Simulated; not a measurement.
# Cs2Cr2Cl6, a composed functional: a self-consistent calculation at fixed positions

Program: an electronic-structure code (development build), plane waves with its own PAW datasets. The cell matches entry 1524914 of the Crystallography Open Database, at 1.005 times its volume per atom.

## Input

Lengths are in Å, energies in eV and positions fractional. Keys for the starting density, mixing and convergence are left out.

```yaml
crystal:
  lattice:
    - [3.633604, 6.293586, 0.0]
    - [-3.633604, 6.293586, 0.0]
    - [0.0, 0.0, 6.233613]
  atoms:
    - { symbol: Cs, position: [0.3333, 0.3334, 0.75] }
    - { symbol: Cs, position: [0.6666, 0.6667, 0.25] }
    - { symbol: Cr, position: [0.0, 0.0, 0.0014] }
    - { symbol: Cr, position: [0.0, 0.0, 0.5014] }
    - { symbol: Cl, position: [0.1572, 0.6856, 0.2772] }
    - { symbol: Cl, position: [0.3144, 0.8428, 0.7772] }
    - { symbol: Cl, position: [0.1572, 0.1572, 0.2772] }
    - { symbol: Cl, position: [0.8428, 0.3144, 0.7772] }
    - { symbol: Cl, position: [0.6856, 0.1572, 0.2772] }
    - { symbol: Cl, position: [0.8428, 0.8428, 0.7772] }
kpoints:
  mp_grid: { grid: [3, 3, 3], shift: [0.0, 0.0, 0.0] }
magnetization:
  spin_polarized: false
scf:
  occupations: { method: cold, width: 0.027 }
  lower_state_search: "off"
hamiltonian:
  pseudopotentials: { kind: paw }
  xc: { exchange: b88, correlation: lda }
basis:
  ecutwfc: 420
```

## Result

- Free energy: -24953.9164 eV per cell, -2495.3916 eV per atom (its zero depends on the PAW datasets)
- Energy extrapolated to zero smearing: -24953.9170 eV per cell
- Valence electrons: 88
- k-points at the start of the run: 10
- Spin: not polarised

Electrons near each atom are the smooth valence density's integral over a sphere (radii in Å: Cs 1.40, Cr 1.40, Cl 1.28). The spheres may overlap, only waves up to 11 Å⁻¹ are summed, and the values aren't ionic charges.

| Atom | Electrons |
|---|---|
| Cs 1 | 6.70 |
| Cs 2 | 6.70 |
| Cr 3 | 13.08 |
| Cr 4 | 13.08 |
| Cl 5 | 6.26 |
| Cl 6 | 6.26 |
| Cl 7 | 6.26 |
| Cl 8 | 6.26 |
| Cl 9 | 6.26 |
| Cl 10 | 6.26 |

Long-wave Fourier components of the smooth valence density, as its integral over the cell times exp(-iG·r), in electrons:

| h k l | d, Å | Re | Im |
|---|---|---|---|
| 0 1 0 | 6.294 | 26.8 | 0.00 |
| 1 0 0 | 6.294 | 26.8 | 0.00 |
| 1 1 0 | 6.294 | 26.8 | 0.00 |
| 0 1 1 | 4.429 | 1.37 | 1.34 |
| 0 1 -1 | 4.429 | -1.37 | 1.34 |
| 1 0 1 | 4.429 | 1.37 | 1.34 |
| 1 0 -1 | 4.429 | -1.37 | 1.34 |
| 1 1 1 | 4.429 | -1.37 | -1.34 |
| 1 1 -1 | 4.429 | 1.37 | -1.34 |
| 1 -1 0 | 3.634 | 20.4 | 0.01 |
| 1 2 0 | 3.634 | 20.4 | 0.00 |
| 2 1 0 | 3.634 | 20.4 | 0.00 |
| 0 2 0 | 3.147 | 4.81 | 0.00 |
| 2 0 0 | 3.147 | 4.81 | 0.00 |

This state isn't known to be the ground state.
